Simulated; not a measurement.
# Y, r2SCAN: a self-consistent calculation at fixed positions

Program: an electronic-structure code (development build), plane waves with its own PAW datasets. The system is an isolated atom, molecule or cluster in a periodic box.

## Input

Lengths are in Å, energies in eV and positions fractional. Keys for the starting density, mixing and convergence are left out.

```yaml
crystal:
  lattice:
    - [10.650695, 0.0, 0.0]
    - [0.0, 11.489086, 0.0]
    - [0.0, 0.0, 10.311081]
  atoms:
    - { symbol: "Y", position: [0.729416, 0.381721, 0.991739] }
kpoints:
  mp_grid: { grid: [1, 1, 1], shift: [0.0, 0.0, 0.0] }
magnetization:
  spin_polarized: false
scf:
  occupations: { method: fermi_dirac }
  lower_state_search: "off"
hamiltonian:
  pseudopotentials: { kind: paw }
  xc: r2scan
basis:
  ecutwfc: 500
```

## Result

- Free energy: -3855.0548 eV per cell, -3855.0548 eV per atom (its zero depends on the PAW datasets)
- Energy extrapolated to zero smearing: -3854.8922 eV per cell
- Valence electrons: 11
- k-points at the start of the run: 1
- Spin: not polarised

Electrons near each atom are the smooth valence density's integral over a sphere (radii in Å: Y 1.40). The spheres may overlap, only waves up to 11 Å⁻¹ are summed, and the values aren't ionic charges.

| Atom | Electrons |
|---|---|
| Y 1 | 8.66 |

Long-wave Fourier components of the smooth valence density, as its integral over the cell times exp(-iG·r), in electrons:

| h k l | d, Å | Re | Im |
|---|---|---|---|
| 0 1 0 | 11.489 | -7.50 | -6.89 |
| 1 0 0 | 10.651 | -1.30 | 9.97 |
| 0 0 1 | 10.311 | 9.99 | 0.52 |
| 1 1 0 | 7.811 | 7.18 | -6.03 |
| 1 -1 0 | 7.811 | -5.40 | -7.67 |
| 0 1 1 | 7.674 | -6.53 | -6.66 |
| 0 1 -1 | 7.674 | -7.19 | -5.95 |
| 1 0 1 | 7.408 | -1.66 | 9.07 |
| 1 0 -1 | 7.408 | -0.71 | 9.20 |
| 1 1 1 | 6.226 | 6.92 | -5.22 |
| 1 1 -1 | 6.226 | 6.34 | -5.91 |
| 1 -1 1 | 6.226 | -4.62 | -7.33 |
| 1 -1 -1 | 6.226 | -5.35 | -6.81 |
| 0 2 0 | 5.745 | 0.71 | 8.34 |

This state isn't known to be the ground state.
